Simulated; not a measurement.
# Cu8Ba2SeS5, r2SCAN: a self-consistent calculation at fixed positions

Program: an electronic-structure code (development build), plane waves with its own PAW datasets. The cell is a crystal's, with a point defect. It was generated, and needn't be a real material.

## Input

Lengths are in Å, energies in eV and positions fractional. Keys for the starting density, mixing and convergence are left out.

```yaml
crystal:
  lattice:
    - [4.035564, -0.02716, 0.0291]
    - [2.064172, -6.947244, 0.008653]
    - [-0.074381, -0.008825, -10.374525]
  atoms:
    - { symbol: Cu, position: [0.145654, 0.780038, 0.466139] }
    - { symbol: Cu, position: [0.964008, 0.224576, 0.969501] }
    - { symbol: Cu, position: [0.904657, 0.205213, 0.508562] }
    - { symbol: Cu, position: [0.05784, 0.785869, 0.031157] }
    - { symbol: Ba, position: [0.262022, 0.467208, 0.739238] }
    - { symbol: Ba, position: [0.728241, 0.510887, 0.231136] }
    - { symbol: Se, position: [0.07406, 0.856147, 0.265622] }
    - { symbol: S, position: [0.938289, 0.1311, 0.747841] }
    - { symbol: S, position: [0.670779, 0.690363, 0.546606] }
    - { symbol: S, position: [0.304122, 0.300012, 0.062212] }
    - { symbol: S, position: [0.342772, 0.290192, 0.44192] }
    - { symbol: S, position: [0.621785, 0.714349, 0.954533] }
    - { symbol: Cu, position: [0.468924, 0.000376, 0.630691] }
    - { symbol: Cu, position: [0.574485, 0.96629, 0.140204] }
    - { symbol: Cu, position: [0.48716, 0.015432, 0.383769] }
    - { symbol: Cu, position: [0.489621, 0.990655, 0.862544] }
kpoints:
  mp_grid: { grid: [5, 3, 2], shift: [0.5, 0.5, 0.5] }
magnetization:
  spin_polarized: false
scf:
  occupations: { method: fermi_dirac }
  lower_state_search: "off"
hamiltonian:
  pseudopotentials: { kind: paw }
  xc: r2scan
total_charge: -1
basis:
  ecutwfc: 500
```

## Result

- Free energy: -74983.4510 eV per cell, -4686.4657 eV per atom (its zero depends on the PAW datasets)
- Energy extrapolated to zero smearing: -74983.3849 eV per cell
- Valence electrons: 219
- k-points at the start of the run: 15
- Spin: not polarised

Electrons near each atom are the smooth valence density's integral over a sphere (radii in Å: Cu 1.40, Ba 1.40, Se 1.40, S 1.32). The spheres may overlap, only waves up to 11 Å⁻¹ are summed, and the values aren't ionic charges.

| Atom | Electrons |
|---|---|
| Cu 1 | 19.00 |
| Cu 2 | 19.10 |
| Cu 3 | 18.80 |
| Cu 4 | 18.90 |
| Ba 5 | 7.41 |
| Ba 6 | 7.45 |
| Se 7 | 15.53 |
| S 8 | 5.50 |
| S 9 | 5.52 |
| S 10 | 5.86 |
| S 11 | 5.79 |
| S 12 | 5.66 |
| Cu 13 | 18.63 |
| Cu 14 | 18.68 |
| Cu 15 | 19.01 |
| Cu 16 | 18.75 |

Long-wave Fourier components of the smooth valence density, as its integral over the cell times exp(-iG·r), in electrons:

| h k l | d, Å | Re | Im |
|---|---|---|---|
| 0 0 1 | 10.374 | -4.03 | -12.6 |
| 0 1 0 | 6.933 | 77.6 | 9.84 |
| 0 1 1 | 5.769 | 17.6 | -1.04 |
| 0 1 -1 | 5.759 | -27.6 | 8.02 |
| 0 0 2 | 5.187 | 42.6 | 4.99 |
| 0 1 2 | 4.157 | 10.0 | -3.08 |
| 0 1 -2 | 4.150 | -1.00 | -12.4 |
| 1 1 0 | 3.888 | -17.1 | -2.56 |
| 1 0 0 | 3.860 | -2.54 | -9.05 |
| 1 1 -1 | 3.657 | -25.4 | 14.5 |
| 1 0 -1 | 3.635 | 7.74 | 19.3 |
| 1 1 1 | 3.625 | 5.14 | -9.15 |
| 1 0 1 | 3.601 | 10.1 | -2.05 |
| 0 2 0 | 3.467 | -1.63 | 13.8 |

This state isn't known to be the ground state.
